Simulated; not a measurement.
# Pd2Cl4, PBE: a self-consistent calculation at fixed positions

Program: an electronic-structure code (development build), plane waves with its own PAW datasets. The cell is strained, with displaced atoms. It was generated, and needn't be a real material.

## Input

Lengths are in Å, energies in eV and positions fractional. Keys for the starting density, mixing and convergence are left out.

```yaml
crystal:
  lattice:
    - [3.621313, -0.113134, -0.005277]
    - [-0.099178, 3.250192, 0.017232]
    - [-0.015236, 0.056752, 11.037009]
  atoms:
    - { symbol: Pd, position: [0.073231, 0.478679, 0.99748] }
    - { symbol: Pd, position: [0.521899, 0.950896, 0.512171] }
    - { symbol: Cl, position: [0.161743, 0.012218, 0.13865] }
    - { symbol: Cl, position: [0.233981, 0.466905, 0.637795] }
    - { symbol: Cl, position: [0.704513, 0.501219, 0.375866] }
    - { symbol: Cl, position: [0.799331, 0.009314, 0.875516] }
kpoints:
  mp_grid: { grid: [5, 6, 2], shift: [0.5, 0.0, 0.5] }
magnetization:
  spin_polarized: false
scf:
  occupations: { method: methfessel_paxton, width: 0.0549 }
  lower_state_search: "off"
hamiltonian:
  pseudopotentials: { kind: paw }
  xc: pbe
basis:
  ecutwfc: 420
```

## Result

- Free energy: -18265.5881 eV per cell, -3044.2647 eV per atom (its zero depends on the PAW datasets)
- Energy extrapolated to zero smearing: -18265.5881 eV per cell
- Valence electrons: 64
- k-points at the start of the run: 30
- Spin: not polarised

Electrons near each atom are the smooth valence density's integral over a sphere (radii in Å: Pd 1.40, Cl 1.28). The spheres may overlap, only waves up to 11 Å⁻¹ are summed, and the values aren't ionic charges.

| Atom | Electrons |
|---|---|
| Pd 1 | 17.47 |
| Pd 2 | 17.34 |
| Cl 3 | 6.31 |
| Cl 4 | 6.22 |
| Cl 5 | 6.26 |
| Cl 6 | 6.27 |

Long-wave Fourier components of the smooth valence density, as its integral over the cell times exp(-iG·r), in electrons:

| h k l | d, Å | Re | Im |
|---|---|---|---|
| 0 0 1 | 11.037 | 0.01 | 1.59 |
| 0 0 2 | 5.518 | 29.2 | -1.74 |
| 0 0 3 | 3.679 | 0.28 | 3.62 |
| 1 0 0 | 3.616 | 1.51 | -3.72 |
| 1 0 -1 | 3.439 | 26.3 | -6.52 |
| 1 0 1 | 3.434 | 27.1 | -7.33 |
| 0 1 0 | 3.245 | -0.41 | 0.80 |
| 0 1 1 | 3.122 | -13.0 | -4.82 |
| 0 1 -1 | 3.105 | -13.6 | -5.41 |
| 1 0 -2 | 3.028 | 11.1 | -2.45 |
| 1 0 2 | 3.021 | -13.7 | -2.44 |
| 0 1 2 | 2.810 | -0.76 | -0.03 |
| 0 1 -2 | 2.785 | -0.44 | 3.96 |
| 0 0 4 | 2.759 | 9.31 | -0.48 |

This state isn't known to be the ground state.
